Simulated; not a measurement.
# In2Te2S, RPBE: a self-consistent calculation at fixed positions

Program: an electronic-structure code (development build), plane waves with its own PAW datasets. The cell is a known structure type with other elements put in, at an estimated volume, with no exact symmetry. It was generated, and needn't be a real material.

## Input

Lengths are in Å, energies in eV and positions fractional. Keys for the starting density, mixing and convergence are left out.

```yaml
crystal:
  lattice:
    - [4.20360804, -0.02161239, 0.00690983]
    - [-2.1205205, 3.65225249, -0.01821095]
    - [-2.09190747, 1.1848299, 9.77828244]
  atoms:
    - { symbol: In, position: [0.126156, 0.907299, 0.32163] }
    - { symbol: In, position: [0.878963, 0.108678, 0.676974] }
    - { symbol: Te, position: [0.708449, 0.274719, 0.157905] }
    - { symbol: Te, position: [0.294966, 0.683672, 0.835732] }
    - { symbol: S, position: [0.506101, 0.492525, 0.503983] }
kpoints:
  mp_grid: { grid: [5, 5, 2], shift: [0.5, 0.0, 0.0] }
magnetization:
  spin_polarized: false
scf:
  occupations: { method: fermi_dirac }
  lower_state_search: "off"
hamiltonian:
  pseudopotentials: { kind: paw }
  xc: rpbe
basis:
  ecutwfc: 420
```

## Result

- Free energy: -26096.9275 eV per cell, -5219.3855 eV per atom (its zero depends on the PAW datasets)
- Energy extrapolated to zero smearing: -26096.9043 eV per cell
- Valence electrons: 64
- k-points at the start of the run: 26
- Spin: not polarised

Electrons near each atom are the smooth valence density's integral over a sphere (radii in Å: In 1.40, Te 1.40, S 1.32). The spheres may overlap, only waves up to 11 Å⁻¹ are summed, and the values aren't ionic charges.

| Atom | Electrons |
|---|---|
| In 1 | 11.28 |
| In 2 | 11.32 |
| Te 3 | 14.09 |
| Te 4 | 14.12 |
| S 5 | 5.17 |

Long-wave Fourier components of the smooth valence density, as its integral over the cell times exp(-iG·r), in electrons:

| h k l | d, Å | Re | Im |
|---|---|---|---|
| 0 0 1 | 9.786 | -0.24 | 0.41 |
| 0 0 2 | 4.893 | -19.4 | -0.78 |
| 1 -1 -1 | 3.626 | 10.7 | 0.63 |
| 0 1 0 | 3.617 | 4.39 | -1.65 |
| 1 0 0 | 3.597 | 3.04 | -0.01 |
| 1 -1 0 | 3.554 | -11.9 | 2.37 |
| 0 1 1 | 3.527 | -14.0 | -3.15 |
| 1 0 -1 | 3.520 | -11.7 | 0.47 |
| 0 1 -1 | 3.272 | 2.20 | 2.51 |
| 1 -1 -2 | 3.264 | 5.77 | -3.57 |
| 0 0 3 | 3.262 | -7.19 | -0.76 |
| 1 0 1 | 3.248 | 1.50 | 0.10 |
| 1 -1 1 | 3.114 | -34.9 | 1.84 |
| 1 0 -2 | 3.086 | -32.3 | 1.08 |

This state isn't known to be the ground state.
